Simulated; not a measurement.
# S2CuSc, r2SCAN: a self-consistent calculation at fixed positions

Program: an electronic-structure code (development build), plane waves with its own PAW datasets. The cell matches entry 1527295 of the Crystallography Open Database, at 0.974 times its volume per atom.

## Input

Lengths are in Å, energies in eV and positions fractional. Keys for the starting density, mixing and convergence are left out.

```yaml
crystal:
  lattice:
    - [1.850091, 3.204449, 0.0]
    - [-1.850091, 3.204449, 0.0]
    - [0.0, 0.0, 6.043905]
  atoms:
    - { symbol: S, position: [0.3333, 0.3334, 0.776] }
    - { symbol: S, position: [0.6667, 0.6666, 0.2542] }
    - { symbol: Cu, position: [0.3333, 0.3334, 0.4126] }
    - { symbol: Sc, position: [0.0, 0.0, 0.0] }
kpoints:
  mp_grid: { grid: [6, 6, 3], shift: [0.0, 0.0, 0.0] }
magnetization:
  spin_polarized: false
scf:
  occupations: { method: cold, width: 0.0244 }
  lower_state_search: "off"
hamiltonian:
  pseudopotentials: { kind: paw }
  xc: r2scan
basis:
  ecutwfc: 500
```

## Result

- Free energy: -10589.4272 eV per cell, -2647.3568 eV per atom (its zero depends on the PAW datasets)
- Energy extrapolated to zero smearing: -10589.4272 eV per cell
- Valence electrons: 42
- k-points at the start of the run: 34
- Spin: not polarised

Electrons near each atom are the smooth valence density's integral over a sphere (radii in Å: S 1.32, Cu 1.40, Sc 1.40). The spheres may overlap, only waves up to 11 Å⁻¹ are summed, and the values aren't ionic charges.

| Atom | Electrons |
|---|---|
| S 1 | 5.56 |
| S 2 | 5.58 |
| Cu 3 | 18.80 |
| Sc 4 | 9.59 |

Long-wave Fourier components of the smooth valence density, as its integral over the cell times exp(-iG·r), in electrons:

| h k l | d, Å | Re | Im |
|---|---|---|---|
| 0 0 1 | 6.044 | -5.14 | -9.17 |
| 0 1 0 | 3.204 | -3.88 | -13.0 |
| 1 1 0 | 3.204 | -3.87 | 13.0 |
| 1 0 0 | 3.204 | -3.87 | -13.0 |
| 0 0 2 | 3.022 | 7.75 | 14.0 |
| 0 1 1 | 2.831 | 9.51 | 13.8 |
| 0 1 -1 | 2.831 | 14.1 | 6.35 |
| 1 1 1 | 2.831 | 14.1 | -6.36 |
| 1 1 -1 | 2.831 | 9.50 | -13.8 |
| 1 0 1 | 2.831 | 9.50 | 13.8 |
| 1 0 -1 | 2.831 | 14.1 | 6.36 |
| 0 1 2 | 2.199 | 12.8 | -10.6 |
| 0 1 -2 | 2.199 | -6.86 | 0.80 |
| 1 0 2 | 2.199 | 12.8 | -10.6 |

This state isn't known to be the ground state.
